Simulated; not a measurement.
# F6AlCs2, PBE: a self-consistent calculation at fixed positions

Program: an electronic-structure code (development build), plane waves with its own PAW datasets. The cell is a known structure type with other elements put in, then strained and with its atoms displaced. It was generated, and needn't be a real material.

## Input

Lengths are in Å, energies in eV and positions fractional. Keys for the starting density, mixing and convergence are left out.

```yaml
crystal:
  lattice:
    - [0.00373, 4.374052, 4.398199]
    - [4.525731, -0.037459, 4.439388]
    - [4.516879, 4.406389, -0.028607]
  atoms:
    - { symbol: F, position: [0.783649, 0.20336, 0.200056] }
    - { symbol: F, position: [0.212485, 0.820354, 0.182592] }
    - { symbol: F, position: [0.215957, 0.789915, 0.800247] }
    - { symbol: F, position: [0.815297, 0.189374, 0.801909] }
    - { symbol: F, position: [0.188727, 0.203489, 0.801857] }
    - { symbol: F, position: [0.802682, 0.817499, 0.176037] }
    - { symbol: Al, position: [0.013414, 0.996514, 0.024487] }
    - { symbol: Cs, position: [0.246682, 0.246224, 0.25857] }
    - { symbol: Cs, position: [0.762608, 0.732004, 0.752078] }
kpoints:
  mp_grid: { grid: [4, 4, 4], shift: [0.0, 0.5, 0.0] }
magnetization:
  spin_polarized: false
scf:
  occupations: { method: fermi_dirac }
  lower_state_search: "off"
hamiltonian:
  pseudopotentials: { kind: paw }
  xc: pbe
basis:
  ecutwfc: 420
```

## Result

- Free energy: -16737.5630 eV per cell, -1859.7292 eV per atom (its zero depends on the PAW datasets)
- Energy extrapolated to zero smearing: -16737.4237 eV per cell
- Valence electrons: 63
- k-points at the start of the run: 32
- Spin: not polarised

Electrons near each atom are the smooth valence density's integral over a sphere (radii in Å: F 0.96, Al 1.40, Cs 1.40). The spheres may overlap, only waves up to 11 Å⁻¹ are summed, and the values aren't ionic charges.

| Atom | Electrons |
|---|---|
| F 1 | 6.73 |
| F 2 | 6.81 |
| F 3 | 6.63 |
| F 4 | 6.64 |
| F 5 | 6.73 |
| F 6 | 6.71 |
| Al 7 | 6.10 |
| Cs 8 | 6.70 |
| Cs 9 | 6.70 |

Long-wave Fourier components of the smooth valence density, as its integral over the cell times exp(-iG·r), in electrons:

| h k l | d, Å | Re | Im |
|---|---|---|---|
| 0 1 0 | 5.176 | 14.3 | -0.39 |
| 0 0 1 | 5.163 | 15.1 | 0.32 |
| 1 1 1 | 5.117 | 14.1 | -0.40 |
| 1 0 0 | 5.112 | 13.5 | -0.40 |
| 0 1 1 | 4.519 | 5.47 | -0.49 |
| 1 1 0 | 4.433 | 6.44 | -1.32 |
| 1 0 1 | 4.409 | 6.33 | 1.94 |
| 1 2 1 | 3.169 | 0.54 | -0.85 |
| 1 0 -1 | 3.160 | 0.36 | -1.13 |
| 1 -1 0 | 3.158 | 0.00 | 1.00 |
| 1 1 2 | 3.154 | 0.71 | 0.68 |
| 0 1 -1 | 3.151 | 2.27 | 2.80 |
| 2 1 1 | 3.101 | 0.17 | 0.83 |
| 0 2 1 | 2.721 | 0.73 | -0.50 |

This state isn't known to be the ground state.
